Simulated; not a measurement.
# Cu2Ge2Cl8, a composed functional: a self-consistent calculation at fixed positions

Program: an electronic-structure code (development build), plane waves with its own PAW datasets. The cell is a known structure type with other elements put in, at an estimated volume. It was generated, and needn't be a real material.

## Input

Lengths are in Å, energies in eV and positions fractional. Keys for the starting density, mixing and convergence are left out.

```yaml
crystal:
  lattice:
    - [5.389869, 0.0, 0.0]
    - [0.0, 5.389869, 0.0]
    - [0.0, 0.0, 10.159174]
  atoms:
    - { symbol: Cu, position: [0.0, 0.0, 0.5] }
    - { symbol: Cu, position: [0.0, 0.0, 0.0] }
    - { symbol: Ge, position: [0.0, 0.5, 0.25] }
    - { symbol: Ge, position: [0.5, 0.0, 0.75] }
    - { symbol: Cl, position: [0.2329, 0.26724, 0.37595] }
    - { symbol: Cl, position: [0.26724, 0.7671, 0.62405] }
    - { symbol: Cl, position: [0.7671, 0.73276, 0.37595] }
    - { symbol: Cl, position: [0.73276, 0.2329, 0.62405] }
    - { symbol: Cl, position: [0.2329, 0.73276, 0.12405] }
    - { symbol: Cl, position: [0.26724, 0.2329, 0.87595] }
    - { symbol: Cl, position: [0.7671, 0.26724, 0.12405] }
    - { symbol: Cl, position: [0.73276, 0.7671, 0.87595] }
kpoints:
  mp_grid: { grid: [4, 4, 2], shift: [0.0, 0.0, 0.0] }
magnetization:
  spin_polarized: false
scf:
  occupations: { method: fermi_dirac, width: 0.0168 }
  lower_state_search: "off"
hamiltonian:
  pseudopotentials: { kind: paw }
  xc: { exchange: { rpw86: 0.79, rpbe: 0.21 }, correlation: lyp }
basis:
  ecutwfc: 420
```

## Result

- Free energy: -30696.5145 eV per cell, -2558.0429 eV per atom (its zero depends on the PAW datasets)
- Energy extrapolated to zero smearing: -30696.5068 eV per cell
- Valence electrons: 122
- k-points at the start of the run: 12
- Spin: not polarised

Electrons near each atom are the smooth valence density's integral over a sphere (radii in Å: Cu 1.40, Ge 1.40, Cl 1.28). The spheres may overlap, only waves up to 11 Å⁻¹ are summed, and the values aren't ionic charges.

| Atom | Electrons |
|---|---|
| Cu 1 | 18.62 |
| Cu 2 | 18.62 |
| Ge 3 | 13.38 |
| Ge 4 | 13.38 |
| Cl 5 | 6.30 |
| Cl 6 | 6.30 |
| Cl 7 | 6.30 |
| Cl 8 | 6.30 |
| Cl 9 | 6.30 |
| Cl 10 | 6.30 |
| Cl 11 | 6.30 |
| Cl 12 | 6.30 |

Long-wave Fourier components of the smooth valence density, as its integral over the cell times exp(-iG·r), in electrons:

| h k l | d, Å | Re | Im |
|---|---|---|---|
| 0 1 0 | 5.390 | 34.4 | 0.00 |
| 1 0 0 | 5.390 | 34.4 | 0.00 |
| 0 0 2 | 5.080 | 11.0 | 0.00 |
| 0 1 1 | 4.761 | 0.00 | 26.3 |
| 0 1 -1 | 4.761 | 0.00 | -26.3 |
| 1 0 1 | 4.761 | 0.00 | -26.3 |
| 1 0 -1 | 4.761 | 0.00 | 26.3 |
| 1 1 0 | 3.811 | 10.0 | 0.00 |
| 1 -1 0 | 3.811 | 10.0 | 0.00 |
| 0 1 2 | 3.697 | 31.4 | 0.00 |
| 0 1 -2 | 3.697 | 31.4 | 0.00 |
| 1 0 2 | 3.697 | 31.4 | 0.00 |
| 1 0 -2 | 3.697 | 31.4 | 0.00 |
| 1 1 2 | 3.049 | 48.7 | -28.4 |

This state isn't known to be the ground state.
